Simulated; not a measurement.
# Ti4O6, r2SCAN +U: a self-consistent calculation at fixed positions

Program: an electronic-structure code (development build), plane waves with its own PAW datasets. The cell is strained, with displaced atoms. It was generated, and needn't be a real material.

## Input

Lengths are in Å, energies in eV and positions fractional. Keys for the starting density, mixing and convergence are left out.

```yaml
crystal:
  lattice:
    - [5.51772361, 0.00694418, -0.01641587]
    - [3.02469972, 4.5878587, -0.01250693]
    - [3.00808967, 1.62160748, 4.24889476]
  atoms:
    - { symbol: Ti, position: [0.09386336, 0.10604132, 0.10441861], spin: 1.0 }
    - { symbol: Ti, position: [0.40250618, 0.40644248, 0.39911576], spin: 1.0 }
    - { symbol: Ti, position: [0.9132594, 0.90730213, 0.8912562], spin: 1.0 }
    - { symbol: Ti, position: [0.58267294, 0.59739238, 0.61196484], spin: 1.0 }
    - { symbol: O, position: [0.70294691, 0.79755857, 0.25330676] }
    - { symbol: O, position: [0.25461597, 0.6936338, 0.80251781] }
    - { symbol: O, position: [0.79683542, 0.2432402, 0.70842575] }
    - { symbol: O, position: [0.29562453, 0.19907422, 0.75060442] }
    - { symbol: O, position: [0.73967203, 0.30462846, 0.202202] }
    - { symbol: O, position: [0.19358048, 0.74268474, 0.3114018] }
kpoints:
  mp_grid: { grid: [4, 4, 4], shift: [0.5, 0.5, 0.5] }
magnetization:
  spin_polarized: true
scf:
  occupations: { method: gaussian, width: 0.0557 }
hamiltonian:
  pseudopotentials: { kind: paw }
  xc: r2scan
  hubbard:
    projectors: all-electron-ortho-atomic
    sites: [{ species: Ti, l: d, u: 4.45, j: 0.72 }]
basis:
  ecutwfc: 500
```

## Result

- Free energy: -13402.2812 eV per cell, -1340.2281 eV per atom (its zero depends on the PAW datasets)
- Energy extrapolated to zero smearing: -13402.2812 eV per cell
- Valence electrons: 84
- k-points at the start of the run: 32
- Spin: collinear
- Total spin moment of the cell: about 0.0 μB

Electrons near each atom are the smooth valence density's integral over a sphere (radii in Å: Ti 1.40, O 0.95). The spheres may overlap, only waves up to 11 Å⁻¹ are summed, and the values aren't ionic charges. The spin moments are the program's own, from other spheres that don't overlap.

| Atom | Electrons | Spin moment, μB |
|---|---|---|
| Ti 1 | 14.91 | -0.27 |
| Ti 2 | 15.79 | 0.22 |
| Ti 3 | 15.50 | 0.24 |
| Ti 4 | 15.52 | -0.22 |
| O 5 | 6.26 | 0.00 |
| O 6 | 6.59 | 0.00 |
| O 7 | 6.47 | 0.00 |
| O 8 | 6.36 | 0.00 |
| O 9 | 6.45 | 0.00 |
| O 10 | 6.39 | 0.00 |

Long-wave Fourier components of the smooth valence density, as its integral over the cell times exp(-iG·r), in electrons:

| h k l | d, Å | Re | Im |
|---|---|---|---|
| 1 1 1 | 4.593 | 0.01 | 0.28 |
| 1 0 0 | 4.306 | -0.20 | -0.93 |
| 0 1 0 | 4.286 | -0.70 | -0.40 |
| 0 0 1 | 4.259 | -0.21 | 0.81 |
| 1 1 0 | 3.788 | 22.2 | 0.66 |
| 1 0 1 | 3.766 | 20.4 | 0.31 |
| 0 1 1 | 3.760 | 19.0 | -0.43 |
| 2 1 1 | 2.752 | -28.1 | 0.11 |
| 1 2 1 | 2.740 | -28.6 | 1.38 |
| 1 1 2 | 2.718 | -29.4 | 1.18 |
| 1 -1 0 | 2.608 | 17.6 | 1.01 |
| 1 0 -1 | 2.603 | 16.8 | 0.80 |
| 0 1 -1 | 2.596 | 17.0 | -1.31 |
| 2 2 1 | 2.363 | -0.05 | 1.89 |

This state isn't known to be the ground state.
